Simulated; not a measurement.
# Sn3Nb3Mn3, PBE: a self-consistent calculation at fixed positions

Program: an electronic-structure code (development build), plane waves with its own PAW datasets. The cell is a known structure type with other elements put in, then strained and with its atoms displaced. It was generated, and needn't be a real material.

## Input

Lengths are in Å, energies in eV and positions fractional. Keys for the starting density, mixing and convergence are left out.

```yaml
crystal:
  lattice:
    - [3.513187, 6.02852, -0.006548]
    - [-3.485097, 6.012302, -0.025764]
    - [0.010353, -0.010051, 3.751931]
  atoms:
    - { symbol: Sn, position: [0.326574, 0.342861, 0.989359] }
    - { symbol: Sn, position: [0.671876, 0.682636, 0.954993] }
    - { symbol: Sn, position: [0.001638, 0.967331, 0.483573] }
    - { symbol: Nb, position: [0.281463, 0.711706, 0.003093] }
    - { symbol: Nb, position: [0.743977, 0.003277, 0.012385] }
    - { symbol: Nb, position: [0.006325, 0.275704, 0.995265] }
    - { symbol: Mn, position: [0.594578, 0.403339, 0.537072] }
    - { symbol: Mn, position: [0.422647, 0.991274, 0.475897] }
    - { symbol: Mn, position: [0.020619, 0.588623, 0.468992] }
kpoints:
  mp_grid: { grid: [3, 3, 5], shift: [0.5, 0.0, 0.0] }
magnetization:
  spin_polarized: false
scf:
  occupations: { method: fermi_dirac }
  lower_state_search: "off"
hamiltonian:
  pseudopotentials: { kind: paw }
  xc: pbe
basis:
  ecutwfc: 420
```

## Result

- Free energy: -43417.7095 eV per cell, -4824.1899 eV per atom (its zero depends on the PAW datasets)
- Energy extrapolated to zero smearing: -43417.4010 eV per cell
- Valence electrons: 126
- k-points at the start of the run: 23
- Spin: not polarised

Electrons near each atom are the smooth valence density's integral over a sphere (radii in Å: Sn 1.40, Nb 1.40, Mn 1.40). The spheres may overlap, only waves up to 11 Å⁻¹ are summed, and the values aren't ionic charges.

| Atom | Electrons |
|---|---|
| Sn 1 | 12.84 |
| Sn 2 | 12.72 |
| Sn 3 | 12.94 |
| Nb 4 | 11.60 |
| Nb 5 | 11.64 |
| Nb 6 | 11.40 |
| Mn 7 | 14.31 |
| Mn 8 | 14.28 |
| Mn 9 | 14.48 |

Long-wave Fourier components of the smooth valence density, as its integral over the cell times exp(-iG·r), in electrons:

| h k l | d, Å | Re | Im |
|---|---|---|---|
| 1 0 0 | 6.063 | -0.63 | -0.91 |
| 0 1 0 | 6.038 | -2.35 | 3.17 |
| 1 1 0 | 6.020 | -1.40 | 5.82 |
| 0 0 1 | 3.752 | 0.04 | 0.45 |
| 1 -1 0 | 3.499 | 2.19 | -1.20 |
| 2 1 0 | 3.489 | 4.90 | 8.67 |
| 1 2 0 | 3.475 | 2.02 | -4.58 |
| 0 1 -1 | 3.197 | -6.66 | 2.87 |
| 1 0 1 | 3.193 | -6.88 | -4.71 |
| 1 1 -1 | 3.192 | -7.89 | -4.36 |
| 1 0 -1 | 3.187 | 0.41 | 4.86 |
| 1 1 1 | 3.176 | -2.22 | 1.19 |
| 0 1 1 | 3.176 | -3.70 | -6.47 |
| 2 0 0 | 3.031 | 12.6 | -2.45 |

This state isn't known to be the ground state.
